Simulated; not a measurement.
# Ru2N2, PBE +U: a self-consistent calculation at fixed positions

Program: an electronic-structure code (development build), plane waves with its own PAW datasets. The cell is a known structure type with other elements put in, at an estimated volume. It was generated, and needn't be a real material.

## Input

Lengths are in Å, energies in eV and positions fractional. Keys for the starting density, mixing and convergence are left out.

```yaml
crystal:
  lattice:
    - [4.31121, 2.155605, 2.155605]
    - [2.155605, 4.31121, 2.155605]
    - [2.155605, 2.155605, 4.31121]
  symmetry: { detect: false, time_reversal: true }
  atoms:
    - { symbol: Ru, position: [0.0, 0.0, 0.0], spin: 5.0 }
    - { symbol: Ru, position: [0.5, 0.5, 0.5], spin: 5.0 }
    - { symbol: "N", position: [0.25, 0.25, 0.25] }
    - { symbol: "N", position: [0.75, 0.75, 0.75] }
kpoints:
  mp_grid: { grid: [7, 7, 7], shift: [0.5, 0.5, 0.5] }
magnetization:
  spin_polarized: true
scf:
  occupations: { method: fermi_dirac }
hamiltonian:
  pseudopotentials: { kind: paw }
  xc: pbe
  hubbard:
    projectors: all-electron-ortho-atomic
    sites: [{ species: Ru, l: d, u_eff: 3.34 }]
basis:
  ecutwfc: 420
```

## Result

- Free energy: -12516.1687 eV per cell, -3129.0422 eV per atom (its zero depends on the PAW datasets)
- Energy extrapolated to zero smearing: -12516.1426 eV per cell
- Valence electrons: 42
- k-points at the start of the run: 172
- Spin: collinear
- Total spin moment of the cell: about 2.3 μB

Electrons near each atom are the smooth valence density's integral over a sphere (radii in Å: Ru 1.40, N 1.02). The spheres may overlap, only waves up to 11 Å⁻¹ are summed, and the values aren't ionic charges. The spin moments are the program's own, from other spheres that don't overlap.

| Atom | Electrons | Spin moment, μB |
|---|---|---|
| Ru 1 | 15.37 | 0.82 |
| Ru 2 | 15.40 | 0.78 |
| N 3 | 4.96 | 0.13 |
| N 4 | 4.96 | 0.13 |

Long-wave Fourier components of the smooth valence density, as its integral over the cell times exp(-iG·r), in electrons:

| h k l | d, Å | Re | Im |
|---|---|---|---|
| 0 0 1 | 2.600 | -0.10 | 0.00 |
| 0 1 0 | 2.600 | -0.06 | 0.00 |
| 1 0 0 | 2.600 | -0.06 | 0.00 |
| 0 1 1 | 2.489 | 10.3 | 0.00 |
| 1 1 0 | 2.489 | 10.2 | 0.00 |
| 2 2 2 | 2.489 | 10.3 | 0.00 |
| 1 0 1 | 2.489 | 10.3 | 0.00 |
| 1 2 1 | 2.156 | 17.6 | 0.00 |
| 1 1 2 | 2.156 | 17.7 | 0.00 |
| 2 1 1 | 2.156 | 17.6 | 0.00 |
| 2 2 1 | 1.978 | 0.13 | 0.00 |
| 1 2 2 | 1.978 | 0.06 | 0.00 |
| 2 1 2 | 1.978 | 0.05 | 0.00 |
| 2 3 2 | 1.659 | 0.15 | 0.00 |

This state isn't known to be the ground state.
